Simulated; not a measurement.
# CdAg2, PBEsol: a self-consistent calculation at fixed positions

Program: an electronic-structure code (development build), plane waves with its own PAW datasets. The cell is a known structure type with other elements put in, at an estimated volume, with no exact symmetry. It was generated, and needn't be a real material.

## Input

Lengths are in Å, energies in eV and positions fractional. Keys for the starting density, mixing and convergence are left out.

```yaml
crystal:
  lattice:
    - [2.35350785, 4.06669618, 0.0030555]
    - [-2.37448214, 4.07880495, -0.00403692]
    - [0.00491801, -0.00039237, 3.27174599]
  atoms:
    - { symbol: Cd, position: [0.97925, 0.052873, 0.955114] }
    - { symbol: Ag, position: [0.333496, 0.345473, 0.512337] }
    - { symbol: Ag, position: [0.687239, 0.675962, 0.500833] }
kpoints:
  mp_grid: { grid: [5, 5, 6], shift: [0.5, 0.0, 0.0] }
magnetization:
  spin_polarized: false
scf:
  occupations: { method: fermi_dirac }
  lower_state_search: "off"
hamiltonian:
  pseudopotentials: { kind: paw }
  xc: pbesol
basis:
  ecutwfc: 420
```

## Result

- Free energy: -23228.1209 eV per cell, -7742.7070 eV per atom (its zero depends on the PAW datasets)
- Energy extrapolated to zero smearing: -23228.1073 eV per cell
- Valence electrons: 58
- k-points at the start of the run: 76
- Spin: not polarised

Electrons near each atom are the smooth valence density's integral over a sphere (radii in Å: Cd 1.40, Ag 1.40). The spheres may overlap, only waves up to 11 Å⁻¹ are summed, and the values aren't ionic charges.

| Atom | Electrons |
|---|---|
| Cd 1 | 18.61 |
| Ag 2 | 18.02 |
| Ag 3 | 18.02 |

Long-wave Fourier components of the smooth valence density, as its integral over the cell times exp(-iG·r), in electrons:

| h k l | d, Å | Re | Im |
|---|---|---|---|
| 0 1 0 | 4.098 | -0.27 | -4.16 |
| 1 0 0 | 4.080 | 2.40 | 2.93 |
| 1 1 0 | 4.073 | -0.80 | -1.00 |
| 0 0 1 | 3.272 | -13.1 | 5.07 |
| 0 1 -1 | 2.560 | 20.2 | -7.13 |
| 1 0 1 | 2.555 | 21.3 | 3.65 |
| 0 1 1 | 2.554 | 23.6 | -1.88 |
| 1 1 -1 | 2.551 | 23.1 | -6.67 |
| 1 1 1 | 2.550 | 23.0 | -1.01 |
| 1 0 -1 | 2.549 | 20.7 | -2.01 |
| 1 -1 0 | 2.364 | 30.2 | 4.98 |
| 1 2 0 | 2.360 | 29.5 | -9.66 |
| 2 1 0 | 2.349 | 30.7 | -4.74 |
| 0 2 0 | 2.049 | -0.77 | -4.76 |

This state isn't known to be the ground state.
